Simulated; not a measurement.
# HfCr3, r2SCAN with spin-orbit coupling: a self-consistent calculation at fixed positions

Program: an electronic-structure code (development build), plane waves with its own PAW datasets. The cell is a known structure type with other elements put in, at an estimated volume. It was generated, and needn't be a real material.

## Input

Lengths are in Å, energies in eV and positions fractional. Keys for the starting density, mixing and convergence are left out.

```yaml
crystal:
  lattice:
    - [0.0, 3.628775, 0.0]
    - [3.628775, 0.0, 0.0]
    - [1.814387, 1.814387, -4.222506]
  atoms:
    - { symbol: Hf, position: [0.0, 0.0, 0.0] }
    - { symbol: Cr, position: [0.5, 0.5, 0.0], spin: 3, spin_axis: [0.36721, 0.36721, -0.85458] }
    - { symbol: Cr, position: [0.75, 0.25, 0.5], spin: -3, spin_axis: [0.36721, 0.36721, -0.85458] }
    - { symbol: Cr, position: [0.25, 0.75, 0.5], spin: 3, spin_axis: [0.36721, 0.36721, -0.85458] }
kpoints:
  mp_grid: { grid: [5, 5, 4], shift: [0.5, 0.5, 0.5] }
magnetization:
  noncollinear: true
  spin_orbit: true
scf:
  occupations: { method: gaussian, width: 0.0245 }
hamiltonian:
  pseudopotentials: { kind: paw_fr }
  xc: r2scan
basis:
  ecutwfc: 500
```

## Result

- Free energy: -25850.5073 eV per cell, -6462.6268 eV per atom (its zero depends on the PAW datasets)
- Energy extrapolated to zero smearing: -25850.5067 eV per cell
- Valence electrons: 68
- k-points at the start of the run: 60
- Spin: spinor wavefunctions
- Total spin moment of the cell: about (0.9, 0.9, -2.2) μB

Electrons near each atom are the smooth valence density's integral over a sphere (radii in Å: Hf 1.40, Cr 1.40). The spheres may overlap, only waves up to 11 Å⁻¹ are summed, and the values aren't ionic charges. The spin moments are the program's own, under a smooth weight round each atom that overlaps its neighbours', so an atom can show some of a neighbour's spin and they needn't add up to the total.

| Atom | Electrons | Spin moment (x, y, z), μB |
|---|---|---|
| Hf 1 | 24.51 | 0.00, 0.00, 0.00 |
| Cr 2 | 13.77 | 0.81, 0.81, -1.88 |
| Cr 3 | 13.65 | -0.89, -0.89, 2.07 |
| Cr 4 | 13.66 | 0.93, 0.93, -2.16 |

Long-wave Fourier components of the smooth valence density, as its integral over the cell times exp(-iG·r), in electrons:

| h k l | d, Å | Re | Im |
|---|---|---|---|
| 0 0 1 | 4.223 | 9.63 | 0.00 |
| 0 1 0 | 3.334 | 8.57 | 0.02 |
| 1 0 0 | 3.334 | 8.57 | -0.02 |
| 0 1 1 | 3.334 | 8.57 | -0.02 |
| 1 0 1 | 3.334 | 8.57 | 0.02 |
| 1 -1 0 | 2.566 | 7.15 | 0.00 |
| 1 1 1 | 2.566 | 7.15 | 0.00 |
| 0 1 -1 | 2.224 | 6.28 | 0.01 |
| 1 0 -1 | 2.224 | 6.28 | -0.01 |
| 0 1 2 | 2.224 | 6.28 | 0.00 |
| 1 0 2 | 2.224 | 6.28 | 0.00 |
| 1 1 0 | 2.193 | 35.1 | 0.00 |
| 1 -1 1 | 2.193 | 35.1 | 0.00 |
| 1 -1 -1 | 2.193 | 35.1 | 0.00 |

This state isn't known to be the ground state.
